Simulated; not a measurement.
# CsI3Sn, a composed functional: a self-consistent calculation at fixed positions

Program: an electronic-structure code (development build), plane waves with its own PAW datasets. The cell matches entry 4117957 of the Crystallography Open Database, at 1.026 times its volume per atom.

## Input

Lengths are in Å, energies in eV and positions fractional. Keys for the starting density, mixing and convergence are left out.

```yaml
crystal:
  lattice:
    - [6.25861417, 0.0, 0.0]
    - [0.0, 6.25861417, 0.0]
    - [0.0, 0.0, 6.25861417]
  atoms:
    - { symbol: Cs, position: [0.0, 0.0, 0.0] }
    - { symbol: I, position: [0.0, 0.5, 0.5] }
    - { symbol: I, position: [0.5, 0.0, 0.5] }
    - { symbol: I, position: [0.5, 0.5, 0.0] }
    - { symbol: Sn, position: [0.5, 0.5, 0.5] }
kpoints:
  mp_grid: { grid: [3, 3, 3], shift: [0.0, 0.0, 0.0] }
magnetization:
  spin_polarized: false
scf:
  occupations: { method: gaussian, width: 0.2039 }
  lower_state_search: "off"
hamiltonian:
  pseudopotentials: { kind: paw }
  xc: { exchange: { rpw86: 0.88, b88: 0.12 }, correlation: vwn5 }
basis:
  ecutwfc: 420
```

## Result

- Free energy: -34788.9551 eV per cell, -6957.7910 eV per atom (its zero depends on the PAW datasets)
- Energy extrapolated to zero smearing: -34788.9551 eV per cell
- Valence electrons: 74
- k-points at the start of the run: 4
- Spin: not polarised

Electrons near each atom are the smooth valence density's integral over a sphere (radii in Å: Cs 1.40, I 1.40, Sn 1.40). The spheres may overlap, only waves up to 11 Å⁻¹ are summed, and the values aren't ionic charges.

| Atom | Electrons |
|---|---|
| Cs 1 | 6.63 |
| I 2 | 15.11 |
| I 3 | 15.11 |
| I 4 | 15.11 |
| Sn 5 | 12.02 |

Long-wave Fourier components of the smooth valence density, as its integral over the cell times exp(-iG·r), in electrons:

| h k l | d, Å | Re | Im |
|---|---|---|---|
| 0 0 1 | 6.259 | -20.2 | 0.00 |
| 0 1 0 | 6.259 | -20.2 | 0.00 |
| 1 0 0 | 6.259 | -20.2 | 0.00 |
| 0 1 1 | 4.426 | 2.34 | 0.00 |
| 0 1 -1 | 4.426 | 2.34 | 0.00 |
| 1 0 1 | 4.426 | 2.34 | 0.00 |
| 1 0 -1 | 4.426 | 2.34 | 0.00 |
| 1 1 0 | 4.426 | 2.34 | 0.00 |
| 1 -1 0 | 4.426 | 2.34 | 0.00 |
| 1 1 1 | 3.613 | 29.9 | 0.00 |
| 1 1 -1 | 3.613 | 29.9 | 0.00 |
| 1 -1 1 | 3.613 | 29.9 | 0.00 |
| 1 -1 -1 | 3.613 | 29.9 | 0.00 |
| 0 0 2 | 3.129 | 43.2 | 0.00 |

This state isn't known to be the ground state.
